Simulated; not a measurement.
# Cu2O6C2H4, r2SCAN: a self-consistent calculation at fixed positions

Program: an electronic-structure code (development build), plane waves with its own PAW datasets. The cell is a slab in vacuum. It was generated, and needn't be a real material.

## Input

Lengths are in Å, energies in eV and positions fractional. Keys for the starting density, mixing and convergence are left out.

```yaml
crystal:
  lattice:
    - [3.37663, 0.0, 0.0]
    - [0.026237, -6.100957, 0.0]
    - [0.0, 0.0, 21.87339409]
  atoms:
    - { symbol: Cu, position: [0.104769, 0.533703, 0.62568365] }
    - { symbol: Cu, position: [0.102917, 0.032097, 0.62527721] }
    - { symbol: O, position: [0.739594, 0.2854, 0.60579264] }
    - { symbol: O, position: [0.47489, 0.785937, 0.6449356] }
    - { symbol: O, position: [0.14579, 0.585087, 0.53594981] }
    - { symbol: O, position: [0.507215, 0.067767, 0.38368994] }
    - { symbol: O, position: [0.508565, 0.445603, 0.38432901] }
    - { symbol: O, position: [0.155116, 0.962007, 0.53601828] }
    - { symbol: C, position: [0.173862, 0.771243, 0.51008157] }
    - { symbol: C, position: [0.474882, 0.258349, 0.41066601] }
    - { symbol: H, position: [0.23295, 0.764019, 0.46146056] }
    - { symbol: H, position: [0.432209, 0.26435, 0.45935111] }
    - { symbol: H, position: [0.736545, 0.275568, 0.56501514] }
    - { symbol: H, position: [0.925228, 0.755674, 0.3550644] }
kpoints:
  mp_grid: { grid: [5, 3, 1], shift: [0.5, 0.5, 0.0] }
magnetization:
  spin_polarized: false
scf:
  occupations: { method: fermi_dirac }
hamiltonian:
  pseudopotentials: { kind: paw }
  xc: r2scan
basis:
  ecutwfc: 500
```

## Result

- Free energy: -17228.3456 eV per cell, -1230.5961 eV per atom (its zero depends on the PAW datasets)
- Energy extrapolated to zero smearing: -17228.2252 eV per cell
- Valence electrons: 86
- k-points at the start of the run: 8
- Spin: not polarised

Electrons near each atom are the smooth valence density's integral over a sphere (radii in Å: Cu 1.40, O 0.95, C 1.06, H 0.66). The spheres may overlap, only waves up to 11 Å⁻¹ are summed, and the values aren't ionic charges.

| Atom | Electrons |
|---|---|
| Cu 1 | 18.39 |
| Cu 2 | 18.39 |
| O 3 | 5.90 |
| O 4 | 5.47 |
| O 5 | 5.92 |
| O 6 | 5.77 |
| O 7 | 5.81 |
| O 8 | 5.89 |
| C 9 | 5.34 |
| C 10 | 5.26 |
| H 11 | 0.86 |
| H 12 | 0.90 |
| H 13 | 1.27 |
| H 14 | 0.31 |

Long-wave Fourier components of the smooth valence density, as its integral over the cell times exp(-iG·r), in electrons:

| h k l | d, Å | Re | Im |
|---|---|---|---|
| 0 0 1 | 21.873 | -66.2 | 27.1 |
| 0 0 2 | 10.937 | 19.1 | -37.7 |
| 0 0 3 | 7.291 | 27.1 | 26.9 |
| 0 1 0 | 6.101 | 0.71 | 0.13 |
| 0 1 1 | 5.877 | -6.55 | 0.23 |
| 0 1 -1 | 5.877 | 5.51 | -0.86 |
| 0 0 4 | 5.468 | -46.9 | -3.74 |
| 0 1 2 | 5.328 | 8.37 | 0.99 |
| 0 1 -2 | 5.328 | -7.94 | 2.17 |
| 0 1 3 | 4.679 | -5.93 | -4.80 |
| 0 1 -3 | 4.679 | 5.38 | -5.10 |
| 0 0 5 | 4.375 | 33.6 | -15.5 |
| 0 1 4 | 4.072 | 2.27 | 10.1 |
| 0 1 -4 | 4.072 | -0.50 | 9.53 |

This state isn't known to be the ground state.
